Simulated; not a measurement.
# U2O4, PBE +U: a self-consistent calculation at fixed positions

Program: an electronic-structure code (development build), plane waves with its own PAW datasets. The cell is a known structure type with other elements put in, at an estimated volume. It was generated, and needn't be a real material.

## Input

Lengths are in Å, energies in eV and positions fractional. Keys for the starting density, mixing and convergence are left out.

```yaml
crystal:
  lattice:
    - [2.78378562, 2.78378562, 0.0]
    - [-2.78378562, 2.78378562, 0.0]
    - [0.0, 0.0, 5.56757123]
  symmetry: { detect: false, time_reversal: true }
  atoms:
    - { symbol: U, position: [0.0, 0.0, 0.0], spin: 2.0 }
    - { symbol: U, position: [0.5, 0.5, 0.5], spin: 2.0 }
    - { symbol: O, position: [0.5, 0.0, 0.25] }
    - { symbol: O, position: [0.0, 0.5, 0.75] }
    - { symbol: O, position: [0.5, 0.0, 0.75] }
    - { symbol: O, position: [0.0, 0.5, 0.25] }
kpoints:
  mp_grid: { grid: [5, 5, 3], shift: [0.5, 0.5, 0.0] }
magnetization:
  spin_polarized: true
scf:
  occupations: { method: fermi_dirac, width: 0.0428 }
hamiltonian:
  pseudopotentials: { kind: paw }
  xc: pbe
  hubbard:
    projectors: all-electron-ortho-atomic
    sites: [{ species: U, l: f, u_eff: 3.55 }]
basis:
  ecutwfc: 420
```

## Result

- Free energy: -30457.2403 eV per cell, -5076.2067 eV per atom (its zero depends on the PAW datasets)
- Energy extrapolated to zero smearing: -30457.2403 eV per cell
- Valence electrons: 52
- k-points at the start of the run: 38
- Spin: collinear
- Total spin moment of the cell: about 4.0 μB

Electrons near each atom are the smooth valence density's integral over a sphere (radii in Å: U 1.40, O 0.95). The spheres may overlap, only waves up to 11 Å⁻¹ are summed, and the values aren't ionic charges. The spin moments are the program's own, from other spheres that don't overlap.

| Atom | Electrons | Spin moment, μB |
|---|---|---|
| U 1 | 10.79 | 1.76 |
| U 2 | 10.79 | 1.76 |
| O 3 | 5.72 | -0.02 |
| O 4 | 5.72 | -0.02 |
| O 5 | 5.72 | -0.02 |
| O 6 | 5.72 | -0.02 |

Long-wave Fourier components of the smooth valence density, as the integral over the cell of the density times exp(-iG·r), in electrons:

| h k l | d, Å | Re | Im |
|---|---|---|---|
| 0 1 1 | 3.214 | 12.2 | 0.00 |
| 0 1 -1 | 3.214 | 12.2 | 0.00 |
| 1 0 1 | 3.214 | 12.2 | 0.00 |
| 1 0 -1 | 3.214 | 12.2 | 0.00 |
| 1 1 0 | 2.784 | -7.73 | 0.00 |
| 1 -1 0 | 2.784 | -7.73 | 0.00 |
| 0 0 2 | 2.784 | -7.72 | 0.00 |
| 1 1 -1 | 2.490 | 0.03 | 0.00 |
| 1 -1 -1 | 2.490 | -0.03 | 0.00 |
| 0 1 2 | 2.273 | -0.04 | 0.00 |
| 0 1 -2 | 2.273 | 0.04 | 0.00 |
| 0 2 0 | 1.968 | 15.7 | 0.00 |
| 2 0 0 | 1.968 | 15.7 | 0.00 |
| 1 1 2 | 1.968 | 15.8 | 0.00 |

This state isn't known to be the ground state. An open f shell has many self-consistent states, and a run often ends in a higher one.
